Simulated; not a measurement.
# S8Nb4Na4, LDA: a self-consistent calculation at fixed positions

Program: an electronic-structure code (development build), plane waves with its own PAW datasets. The cell is a slab in vacuum. It was generated, and needn't be a real material.

## Input

Lengths are in Å, energies in eV and positions fractional. Keys for the starting density, mixing and convergence are left out.

```yaml
crystal:
  lattice:
    - [14.881254, 0.0, 0.0]
    - [-0.062613, -3.30274, 0.0]
    - [0.0, 0.0, 19.09670908]
  atoms:
    - { symbol: S, position: [0.141992, 0.410365, 0.37280771] }
    - { symbol: S, position: [0.136944, 0.944677, 0.52526322] }
    - { symbol: S, position: [0.641492, 0.911958, 0.42549265] }
    - { symbol: S, position: [0.633859, 0.440426, 0.5785932] }
    - { symbol: S, position: [0.356611, 0.435483, 0.3747134] }
    - { symbol: S, position: [0.352243, 0.929868, 0.52593943] }
    - { symbol: S, position: [0.857827, 0.893042, 0.4256511] }
    - { symbol: S, position: [0.849953, 0.437233, 0.57593597] }
    - { symbol: Nb, position: [0.24753, 0.440268, 0.47680093] }
    - { symbol: Nb, position: [0.247122, 0.944161, 0.62534461] }
    - { symbol: Nb, position: [0.749342, 0.428567, 0.47430907] }
    - { symbol: Nb, position: [0.746117, 0.931504, 0.62470909] }
    - { symbol: Na, position: [0.994959, 0.426511, 0.47738103] }
    - { symbol: Na, position: [0.995562, 0.922027, 0.62719229] }
    - { symbol: Na, position: [0.497846, 0.414341, 0.4743056] }
    - { symbol: Na, position: [0.49391, 0.939934, 0.62429782] }
kpoints:
  mp_grid: { grid: [2, 5, 1], shift: [0.0, 0.0, 0.0] }
magnetization:
  spin_polarized: false
scf:
  occupations: { method: fermi_dirac }
hamiltonian:
  pseudopotentials: { kind: paw }
  xc: lda
basis:
  ecutwfc: 420
```

## Result

- Free energy: -30599.2911 eV per cell, -1912.4557 eV per atom (its zero depends on the PAW datasets)
- Energy extrapolated to zero smearing: -30599.0768 eV per cell
- Valence electrons: 136
- k-points at the start of the run: 6
- Spin: not polarised

Electrons near each atom are the smooth valence density's integral over a sphere (radii in Å: S 1.32, Nb 1.40, Na 1.40). The spheres may overlap, only waves up to 11 Å⁻¹ are summed, and the values aren't ionic charges.

| Atom | Electrons |
|---|---|
| S 1 | 5.00 |
| S 2 | 5.44 |
| S 3 | 5.32 |
| S 4 | 5.43 |
| S 5 | 5.01 |
| S 6 | 5.51 |
| S 7 | 5.33 |
| S 8 | 5.54 |
| Nb 9 | 11.42 |
| Nb 10 | 11.13 |
| Nb 11 | 11.40 |
| Nb 12 | 11.37 |
| Na 13 | 8.34 |
| Na 14 | 8.24 |
| Na 15 | 8.33 |
| Na 16 | 8.27 |

Long-wave Fourier components of the smooth valence density, as its integral over the cell times exp(-iG·r), in electrons:

| h k l | d, Å | Re | Im |
|---|---|---|---|
| 0 0 1 | 19.097 | -114 | 17.4 |
| 1 0 0 | 14.879 | -0.07 | -0.02 |
| 1 0 1 | 11.737 | -4.65 | -0.93 |
| 1 0 -1 | 11.737 | 4.85 | -0.78 |
| 0 0 2 | 9.548 | 62.3 | -21.3 |
| 1 0 2 | 8.036 | 5.35 | 2.25 |
| 1 0 -2 | 8.036 | -5.43 | 1.90 |
| 2 0 0 | 7.439 | -21.7 | 0.00 |
| 2 0 1 | 6.932 | 18.0 | -2.26 |
| 2 0 -1 | 6.932 | 17.9 | 2.07 |
| 0 0 3 | 6.366 | -11.6 | 8.10 |
| 2 0 2 | 5.868 | -9.62 | 2.68 |
| 2 0 -2 | 5.868 | -9.24 | -2.16 |
| 1 0 3 | 5.852 | -1.57 | -1.29 |

This state isn't known to be the ground state.
